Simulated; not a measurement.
# PbTiO3, r2SCAN: a self-consistent calculation at fixed positions

Program: an electronic-structure code (development build), plane waves with its own PAW datasets. The cell is strained, with displaced atoms. It was generated, and needn't be a real material.

## Input

Lengths are in Å, energies in eV and positions fractional. Keys for the starting density, mixing and convergence are left out.

```yaml
crystal:
  lattice:
    - [3.889499, 0.005283, 0.012397]
    - [0.005283, 3.882471, -0.012833]
    - [0.012397, -0.012833, 3.862104]
  atoms:
    - { symbol: Pb, position: [0.969016, 0.007726, 0.974974] }
    - { symbol: Ti, position: [0.463808, 0.487239, 0.485662] }
    - { symbol: O, position: [0.979298, 0.458178, 0.530408] }
    - { symbol: O, position: [0.50853, 0.038937, 0.520029] }
    - { symbol: O, position: [0.461259, 0.462521, 0.982066] }
kpoints:
  mp_grid: { grid: [5, 5, 5], shift: [0.5, 0.0, 0.5] }
magnetization:
  spin_polarized: false
scf:
  occupations: { method: fermi_dirac }
hamiltonian:
  pseudopotentials: { kind: paw }
  xc: r2scan
basis:
  ecutwfc: 500
```

## Result

- Free energy: -16135.0416 eV per cell, -3227.0083 eV per atom (its zero depends on the PAW datasets)
- Energy extrapolated to zero smearing: -16135.0416 eV per cell
- Valence electrons: 44
- k-points at the start of the run: 63
- Spin: not polarised

Electrons near each atom are the smooth valence density's integral over a sphere (radii in Å: Pb 1.40, Ti 1.40, O 0.95). The spheres may overlap, only waves up to 11 Å⁻¹ are summed, and the values aren't ionic charges.

| Atom | Electrons |
|---|---|
| Pb 1 | 11.85 |
| Ti 2 | 12.34 |
| O 3 | 5.78 |
| O 4 | 5.81 |
| O 5 | 5.78 |

Long-wave Fourier components of the smooth valence density, as the integral over the cell of the density times exp(-iG·r), in electrons:

| h k l | d, Å | Re | Im |
|---|---|---|---|
| 1 0 0 | 3.889 | -4.18 | -0.44 |
| 0 1 0 | 3.882 | -4.19 | -4.90 |
| 0 0 1 | 3.862 | -4.31 | 2.84 |
| 1 1 0 | 2.752 | 8.83 | 4.67 |
| 1 0 1 | 2.749 | 8.64 | 2.41 |
| 0 1 -1 | 2.747 | 8.68 | 0.50 |
| 1 -1 0 | 2.744 | 9.02 | 2.34 |
| 1 0 -1 | 2.732 | 9.29 | -0.41 |
| 0 1 1 | 2.729 | 9.50 | 2.28 |
| 1 -1 1 | 2.247 | 9.92 | 0.26 |
| 1 1 -1 | 2.241 | 9.61 | 1.37 |
| 1 1 1 | 2.241 | 9.58 | 0.62 |
| 1 -1 -1 | 2.227 | 10.1 | 1.08 |
| 2 0 0 | 1.945 | 16.3 | 5.38 |

This state isn't known to be the ground state.
